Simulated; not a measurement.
# Bi4F12, PBE: a self-consistent calculation at fixed positions

Program: an electronic-structure code (development build), plane waves with its own PAW datasets. The cell is strained, with displaced atoms. It was generated, and needn't be a real material.

## Input

Lengths are in Å, energies in eV and positions fractional. Keys for the starting density, mixing and convergence are left out.

```yaml
crystal:
  lattice:
    - [-2.825904, -0.079308, 2.917745]
    - [2.782975, -5.834346, 3.033431]
    - [2.75667, 5.649426, 2.689895]
  atoms:
    - { symbol: Bi, position: [0.943931, 0.985274, 0.970367] }
    - { symbol: Bi, position: [0.056381, 0.480445, 0.46129] }
    - { symbol: Bi, position: [0.519853, 0.980959, 0.464745] }
    - { symbol: Bi, position: [0.512697, 0.499984, 0.003372] }
    - { symbol: F, position: [0.934712, 0.247844, 0.763318] }
    - { symbol: F, position: [0.044449, 0.747676, 0.237853] }
    - { symbol: F, position: [0.477576, 0.21854, 0.233997] }
    - { symbol: F, position: [0.473222, 0.741369, 0.727185] }
    - { symbol: F, position: [0.965968, 0.082109, 0.350408] }
    - { symbol: F, position: [0.987509, 0.598684, 0.838409] }
    - { symbol: F, position: [0.473632, 0.143348, 0.869947] }
    - { symbol: F, position: [0.484467, 0.625356, 0.353542] }
    - { symbol: F, position: [0.016652, 0.381607, 0.138212] }
    - { symbol: F, position: [0.975477, 0.846524, 0.614412] }
    - { symbol: F, position: [0.482798, 0.341266, 0.625363] }
    - { symbol: F, position: [0.518377, 0.820023, 0.065267] }
kpoints:
  mp_grid: { grid: [5, 3, 3], shift: [0.0, 0.0, 0.5] }
magnetization:
  spin_polarized: false
scf:
  occupations: { method: fermi_dirac }
  lower_state_search: "off"
hamiltonian:
  pseudopotentials: { kind: paw }
  xc: pbe
basis:
  ecutwfc: 420
```

## Result

- Free energy: -59285.6454 eV per cell, -3705.3528 eV per atom (its zero depends on the PAW datasets)
- Energy extrapolated to zero smearing: -59285.6454 eV per cell
- Valence electrons: 144
- k-points at the start of the run: 23
- Spin: not polarised

Electrons near each atom are the smooth valence density's integral over a sphere (radii in Å: Bi 1.40, F 0.96). The spheres may overlap, only waves up to 11 Å⁻¹ are summed, and the values aren't ionic charges.

| Atom | Electrons |
|---|---|
| Bi 1 | 12.36 |
| Bi 2 | 12.49 |
| Bi 3 | 12.38 |
| Bi 4 | 12.49 |
| F 5 | 6.69 |
| F 6 | 6.71 |
| F 7 | 6.69 |
| F 8 | 6.69 |
| F 9 | 6.73 |
| F 10 | 6.70 |
| F 11 | 6.71 |
| F 12 | 6.76 |
| F 13 | 6.77 |
| F 14 | 6.72 |
| F 15 | 6.70 |
| F 16 | 6.75 |

Long-wave Fourier components of the smooth valence density, as its integral over the cell times exp(-iG·r), in electrons:

| h k l | d, Å | Re | Im |
|---|---|---|---|
| 0 1 0 | 6.679 | -1.22 | 2.71 |
| 0 0 1 | 6.403 | 2.07 | -2.34 |
| 0 1 -1 | 5.734 | -2.53 | -1.74 |
| 1 0 0 | 4.058 | -1.76 | 1.36 |
| 0 1 1 | 3.978 | -0.57 | 0.20 |
| 1 1 0 | 3.544 | 0.80 | 8.90 |
| 0 2 -1 | 3.508 | 0.44 | 3.62 |
| 1 0 1 | 3.433 | -5.86 | 4.62 |
| 1 0 -1 | 3.421 | 2.75 | 5.11 |
| 1 -1 0 | 3.396 | -1.35 | 8.05 |
| 0 1 -2 | 3.387 | 0.71 | -1.44 |
| 1 1 -1 | 3.373 | 11.4 | -6.58 |
| 0 2 0 | 3.339 | 6.82 | 1.57 |
| 1 -1 1 | 3.255 | 16.3 | -1.25 |

This state isn't known to be the ground state.
